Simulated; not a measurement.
# Ge6Ag6La6, PBE: a self-consistent calculation at fixed positions

Program: an electronic-structure code (development build), plane waves with its own PAW datasets. The cell is a slab in vacuum. It was generated, and needn't be a real material.

## Input

Lengths are in Å, energies in eV and positions fractional. Keys for the starting density, mixing and convergence are left out.

```yaml
crystal:
  lattice:
    - [4.365708, 0.0, 0.0]
    - [0.047891, 8.03633, 0.0]
    - [0.0, 0.0, 21.218136]
  atoms:
    - { symbol: Ge, position: [0.403205, 0.447248, 0.029556] }
    - { symbol: Ge, position: [0.868766, 0.478558, 0.211637] }
    - { symbol: Ge, position: [0.39914, 0.471047, 0.416514] }
    - { symbol: Ge, position: [0.905, 0.930358, 0.098659] }
    - { symbol: Ge, position: [0.455569, 0.952764, 0.290584] }
    - { symbol: Ge, position: [0.910392, 0.958848, 0.467065] }
    - { symbol: Ag, position: [0.388867, 0.000543, 0.032902] }
    - { symbol: Ag, position: [0.923645, 0.983073, 0.2208] }
    - { symbol: Ag, position: [0.386653, 0.990557, 0.401469] }
    - { symbol: Ag, position: [0.908565, 0.487324, 0.079662] }
    - { symbol: Ag, position: [0.409929, 0.501838, 0.277186] }
    - { symbol: Ag, position: [0.852945, 0.514702, 0.474463] }
    - { symbol: La, position: [0.381615, 0.237408, 0.159022] }
    - { symbol: La, position: [0.895392, 0.259584, 0.347984] }
    - { symbol: La, position: [0.366223, 0.253112, 0.534737] }
    - { symbol: La, position: [0.432275, 0.740929, 0.152329] }
    - { symbol: La, position: [0.9257, 0.790517, 0.34873] }
    - { symbol: La, position: [0.387731, 0.73944, 0.534976] }
kpoints:
  mp_grid: { grid: [4, 3, 1], shift: [0.0, 0.5, 0.0] }
magnetization:
  spin_polarized: false
scf:
  occupations: { method: fermi_dirac }
  lower_state_search: "off"
hamiltonian:
  pseudopotentials: { kind: paw }
  xc: pbe
basis:
  ecutwfc: 420
```

## Result

- Free energy: -108816.4106 eV per cell, -6045.3561 eV per atom (its zero depends on the PAW datasets)
- Energy extrapolated to zero smearing: -108816.1870 eV per cell
- Valence electrons: 264
- k-points at the start of the run: 7
- Spin: not polarised

Electrons near each atom are the smooth valence density's integral over a sphere (radii in Å: Ge 1.40, Ag 1.40, La 1.40). The spheres may overlap, only waves up to 11 Å⁻¹ are summed, and the values aren't ionic charges.

| Atom | Electrons |
|---|---|
| Ge 1 | 12.79 |
| Ge 2 | 13.02 |
| Ge 3 | 13.07 |
| Ge 4 | 12.99 |
| Ge 5 | 13.23 |
| Ge 6 | 13.02 |
| Ag 7 | 17.98 |
| Ag 8 | 18.22 |
| Ag 9 | 18.38 |
| Ag 10 | 18.17 |
| Ag 11 | 18.15 |
| Ag 12 | 18.25 |
| La 13 | 8.19 |
| La 14 | 8.17 |
| La 15 | 8.13 |
| La 16 | 8.25 |
| La 17 | 8.36 |
| La 18 | 8.19 |

Long-wave Fourier components of the smooth valence density, as the integral over the cell of the density times exp(-iG·r), in electrons:

| h k l | d, Å | Re | Im |
|---|---|---|---|
| 0 0 1 | 21.218 | -20.9 | -142 |
| 0 0 2 | 10.609 | 32.1 | -8.18 |
| 0 1 0 | 8.036 | -0.12 | 7.47 |
| 0 1 1 | 7.515 | 6.68 | -9.89 |
| 0 1 -1 | 7.515 | -4.85 | -0.70 |
| 0 0 3 | 7.073 | -13.1 | -41.0 |
| 0 1 2 | 6.406 | -6.99 | 5.46 |
| 0 1 -2 | 6.406 | -7.30 | -9.61 |
| 0 1 3 | 5.309 | 10.9 | -8.66 |
| 0 1 -3 | 5.309 | 9.34 | -3.20 |
| 0 0 4 | 5.304 | 31.7 | -13.5 |
| 0 1 4 | 4.427 | -12.0 | 1.99 |
| 0 1 -4 | 4.427 | -14.7 | -4.46 |
| 1 0 0 | 4.366 | -11.8 | -4.71 |

This state isn't known to be the ground state.
